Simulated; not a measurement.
# In, BLYP: a self-consistent calculation at fixed positions

Program: an electronic-structure code (development build), plane waves with its own PAW datasets. The system is an isolated atom, molecule or cluster in a periodic box.

## Input

Lengths are in Å, energies in eV and positions fractional. Keys for the starting density, mixing and convergence are left out.

```yaml
crystal:
  lattice:
    - [11.43548, 0.0, 0.0]
    - [0.0, 10.159699, 0.0]
    - [0.0, 0.0, 11.13139]
  atoms:
    - { symbol: In, position: [0.430516, 0.47616, 0.308481] }
kpoints:
  mp_grid: { grid: [1, 1, 1], shift: [0.0, 0.0, 0.0] }
magnetization:
  spin_polarized: false
scf:
  occupations: { method: fermi_dirac }
  lower_state_search: "off"
hamiltonian:
  pseudopotentials: { kind: paw }
  xc: blyp
basis:
  ecutwfc: 420
```

## Result

- Free energy: -5612.2468 eV per cell, -5612.2468 eV per atom (its zero depends on the PAW datasets)
- Energy extrapolated to zero smearing: -5612.1117 eV per cell
- Valence electrons: 13
- k-points at the start of the run: 1
- Spin: not polarised

Electrons near each atom are the smooth valence density's integral over a sphere (radii in Å: In 1.40). The spheres may overlap, only waves up to 11 Å⁻¹ are summed, and the values aren't ionic charges.

| Atom | Electrons |
|---|---|
| In 1 | 11.24 |

Long-wave Fourier components of the smooth valence density, as its integral over the cell times exp(-iG·r), in electrons:

| h k l | d, Å | Re | Im |
|---|---|---|---|
| 1 0 0 | 11.435 | -11.2 | -5.22 |
| 0 0 1 | 11.131 | -4.43 | -11.5 |
| 0 1 0 | 10.160 | -12.1 | -1.82 |
| 1 0 1 | 7.976 | -0.81 | 11.7 |
| 1 0 -1 | 7.976 | 8.46 | -8.15 |
| 1 1 0 | 7.595 | 9.70 | 6.44 |
| 1 -1 0 | 7.595 | 11.2 | 3.29 |
| 0 1 1 | 7.504 | 2.51 | 11.3 |
| 0 1 -1 | 7.504 | 5.74 | -10.1 |
| 1 1 1 | 6.274 | 2.41 | -10.8 |
| 1 1 -1 | 6.274 | -9.06 | 6.43 |
| 1 -1 1 | 6.274 | -0.90 | -11.1 |
| 1 -1 -1 | 6.274 | -6.76 | 8.82 |
| 2 0 0 | 5.718 | 6.93 | 8.27 |

This state isn't known to be the ground state.
